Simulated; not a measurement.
# Pb2Ni3S2, PBE: a self-consistent calculation at fixed positions

Program: an electronic-structure code (development build), plane waves with its own PAW datasets. The cell is a slab in vacuum. It was generated, and needn't be a real material.

## Input

Lengths are in Å, energies in eV and positions fractional. Keys for the starting density, mixing and convergence are left out.

```yaml
crystal:
  lattice:
    - [5.504214, 0.0, 0.0]
    - [-0.091758, 5.584195, 0.0]
    - [0.0, 0.0, 15.484878]
  atoms:
    - { symbol: Pb, position: [0.895404, 0.898691, 0.053959] }
    - { symbol: Pb, position: [0.398604, 0.39836, 0.03918] }
    - { symbol: Ni, position: [0.66041, 0.118399, 0.175065] }
    - { symbol: Ni, position: [0.155424, 0.11485, 0.175119] }
    - { symbol: Ni, position: [0.911036, 0.400289, 0.046628] }
    - { symbol: S, position: [0.900188, 0.422031, 0.193727] }
    - { symbol: S, position: [0.41324, 0.783277, 0.152998] }
kpoints:
  mp_grid: { grid: [3, 3, 1], shift: [0.0, 0.5, 0.0] }
magnetization:
  spin_polarized: false
scf:
  occupations: { method: fermi_dirac }
  lower_state_search: "off"
hamiltonian:
  pseudopotentials: { kind: paw }
  xc: pbe
basis:
  ecutwfc: 420
```

## Result

- Free energy: -43135.2509 eV per cell, -6162.1787 eV per atom (its zero depends on the PAW datasets)
- Energy extrapolated to zero smearing: -43135.1807 eV per cell
- Valence electrons: 94
- k-points at the start of the run: 5
- Spin: not polarised

Electrons near each atom are the smooth valence density's integral over a sphere (radii in Å: Pb 1.40, Ni 1.38, S 1.32). The spheres may overlap, only waves up to 11 Å⁻¹ are summed, and the values aren't ionic charges.

| Atom | Electrons |
|---|---|
| Pb 1 | 12.01 |
| Pb 2 | 11.95 |
| Ni 3 | 17.66 |
| Ni 4 | 17.51 |
| Ni 5 | 17.48 |
| S 6 | 5.36 |
| S 7 | 5.22 |

Long-wave Fourier components of the smooth valence density, as its integral over the cell times exp(-iG·r), in electrons:

| h k l | d, Å | Re | Im |
|---|---|---|---|
| 0 0 1 | 15.485 | 64.4 | -55.0 |
| 0 0 2 | 7.742 | 8.92 | -59.4 |
| 0 1 0 | 5.584 | 7.83 | -29.2 |
| 1 0 0 | 5.503 | 14.0 | 9.51 |
| 0 1 1 | 5.253 | -22.6 | -32.8 |
| 0 1 -1 | 5.253 | 17.1 | -1.93 |
| 1 0 1 | 5.186 | 16.0 | 2.63 |
| 1 0 -1 | 5.186 | 8.17 | 13.3 |
| 0 0 3 | 5.162 | -16.1 | -23.1 |
| 0 1 2 | 4.529 | -41.3 | -7.53 |
| 0 1 -2 | 4.529 | -4.00 | 15.7 |
| 1 0 2 | 4.486 | 14.1 | -2.52 |
| 1 0 -2 | 4.486 | 3.21 | 12.9 |
| 1 -1 0 | 3.952 | -2.48 | 3.59 |

This state isn't known to be the ground state.
